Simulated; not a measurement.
# In4O8Cd2, a composed functional: a self-consistent calculation at fixed positions

Program: an electronic-structure code (development build), plane waves with its own PAW datasets. The cell is a slab in vacuum. It was generated, and needn't be a real material.

## Input

Lengths are in Å, energies in eV and positions fractional. Keys for the starting density, mixing and convergence are left out.

```yaml
crystal:
  lattice:
    - [6.194235, 0.0, 0.0]
    - [0.039595, 6.224412, 0.0]
    - [0.0, 0.0, 20.76391069]
  atoms:
    - { symbol: In, position: [0.587966, 0.800563, 0.43291032] }
    - { symbol: In, position: [0.303121, 0.033352, 0.53545663] }
    - { symbol: In, position: [0.542102, 0.306991, 0.42812129] }
    - { symbol: In, position: [0.822455, 0.029098, 0.53815862] }
    - { symbol: O, position: [0.547707, 0.31432, 0.52411719] }
    - { symbol: O, position: [0.331699, 0.568858, 0.42880762] }
    - { symbol: O, position: [0.543845, 0.862364, 0.52487298] }
    - { symbol: O, position: [0.7829, 0.557917, 0.40936412] }
    - { symbol: O, position: [0.806997, 0.052494, 0.42951753] }
    - { symbol: O, position: [0.128073, 0.821306, 0.5441731] }
    - { symbol: O, position: [0.346173, 0.032115, 0.43474627] }
    - { symbol: O, position: [0.063176, 0.306947, 0.53643355] }
    - { symbol: Cd, position: [0.559717, 0.557007, 0.59063588] }
    - { symbol: Cd, position: [0.061826, 0.570103, 0.47177056] }
kpoints:
  mp_grid: { grid: [3, 3, 1], shift: [0.5, 0.0, 0.0] }
magnetization:
  spin_polarized: false
scf:
  occupations: { method: fermi_dirac }
  lower_state_search: "off"
hamiltonian:
  pseudopotentials: { kind: paw }
  xc: { exchange: { pbe: 0.51, b88: 0.49 }, correlation: lda }
efield:
  axis: 3
  dipole_correction: true
basis:
  ecutwfc: 420
```

## Result

- Free energy: -43884.7745 eV per cell, -3134.6268 eV per atom (its zero depends on the PAW datasets)
- Energy extrapolated to zero smearing: -43884.6621 eV per cell
- Valence electrons: 140
- k-points at the start of the run: 5
- Spin: not polarised

Electrons near each atom are the smooth valence density's integral over a sphere (radii in Å: In 1.40, O 0.95, Cd 1.40). The spheres may overlap, only waves up to 11 Å⁻¹ are summed, and the values aren't ionic charges.

| Atom | Electrons |
|---|---|
| In 1 | 12.08 |
| In 2 | 12.69 |
| In 3 | 11.75 |
| In 4 | 11.50 |
| O 5 | 5.72 |
| O 6 | 5.75 |
| O 7 | 5.92 |
| O 8 | 5.65 |
| O 9 | 5.60 |
| O 10 | 5.83 |
| O 11 | 5.70 |
| O 12 | 5.57 |
| Cd 13 | 18.65 |
| Cd 14 | 19.10 |

Long-wave Fourier components of the smooth valence density, as its integral over the cell times exp(-iG·r), in electrons:

| h k l | d, Å | Re | Im |
|---|---|---|---|
| 0 0 1 | 20.764 | -129 | -3.83 |
| 0 0 2 | 10.382 | 99.1 | 6.78 |
| 0 0 3 | 6.921 | -59.0 | -7.96 |
| 0 1 0 | 6.224 | -9.38 | 10.0 |
| 1 0 0 | 6.194 | -23.0 | 5.91 |
| 0 1 1 | 5.962 | 6.22 | -8.70 |
| 0 1 -1 | 5.962 | 7.08 | -8.71 |
| 1 0 1 | 5.936 | 20.0 | -5.30 |
| 1 0 -1 | 5.936 | 17.4 | -2.27 |
| 0 1 2 | 5.338 | 0.35 | 3.60 |
| 0 1 -2 | 5.338 | 0.24 | 7.00 |
| 1 0 2 | 5.319 | -9.58 | 0.23 |
| 1 0 -2 | 5.319 | -5.19 | -3.63 |
| 0 0 4 | 5.191 | 19.2 | 6.74 |

This state isn't known to be the ground state.
